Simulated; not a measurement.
# CsHO3, HSE06: a self-consistent calculation at fixed positions

Program: an electronic-structure code (development build), plane waves with its own PAW datasets. The cell is a known structure type with other elements put in, at an estimated volume. It was generated, and needn't be a real material.

## Input

Lengths are in Å, energies in eV and positions fractional. Keys for the starting density, mixing and convergence are left out.

```yaml
crystal:
  lattice:
    - [4.064073, 0.0, 0.0]
    - [0.0, 4.064073, 0.0]
    - [0.0, 0.0, 4.064073]
  atoms:
    - { symbol: Cs, position: [0.0, 0.0, 0.0] }
    - { symbol: H, position: [0.5, 0.5, 0.5] }
    - { symbol: O, position: [0.5, 0.5, 0.0] }
    - { symbol: O, position: [0.0, 0.5, 0.5] }
    - { symbol: O, position: [0.5, 0.0, 0.5] }
kpoints:
  mp_grid: { grid: [3, 3, 3], shift: [0, 0, 0] }
magnetization:
  spin_polarized: false
scf:
  occupations: { method: gaussian, width: 0.0601 }
hamiltonian:
  pseudopotentials: { kind: paw }
  xc: hse06
basis:
  ecutwfc: 420
```

## Result

The hybrid ran on the mesh above. Its free energy and density were then corrected to a 5×5×5 mesh, by adding the change that a PBE run showed between the two meshes.

- Free energy: -7376.5470 eV per cell, -1475.3094 eV per atom (its zero depends on the PAW datasets)
- Valence electrons: 28
- k-points at the start of the run: 4
- Spin: not polarised

Electrons near each atom are the smooth valence density's integral over a sphere (radii in Å: Cs 1.40, H 0.66, O 0.95). The spheres may overlap, only waves up to 11 Å⁻¹ are summed, and the values aren't ionic charges.

| Atom | Electrons |
|---|---|
| Cs 1 | 6.68 |
| H 2 | 0.29 |
| O 3 | 5.22 |
| O 4 | 5.22 |
| O 5 | 5.22 |

Long-wave Fourier components of the smooth valence density, as its integral over the cell times exp(-iG·r), in electrons:

| h k l | d, Å | Re | Im |
|---|---|---|---|
| 0 0 1 | 4.064 | -0.83 | 0.00 |
| 0 1 0 | 4.064 | -0.83 | 0.00 |
| 1 0 0 | 4.064 | -0.83 | 0.00 |
| 0 1 1 | 2.874 | -1.14 | 0.00 |
| 0 1 -1 | 2.874 | -1.14 | 0.00 |
| 1 0 1 | 2.874 | -1.14 | 0.00 |
| 1 0 -1 | 2.874 | -1.14 | 0.00 |
| 1 1 0 | 2.874 | -1.14 | 0.00 |
| 1 -1 0 | 2.874 | -1.14 | 0.00 |
| 1 1 1 | 2.346 | 11.6 | 0.00 |
| 1 1 -1 | 2.346 | 11.6 | 0.00 |
| 1 -1 1 | 2.346 | 11.6 | 0.00 |
| 1 -1 -1 | 2.346 | 11.6 | 0.00 |
| 0 0 2 | 2.032 | 9.63 | 0.00 |

This state isn't known to be the ground state.
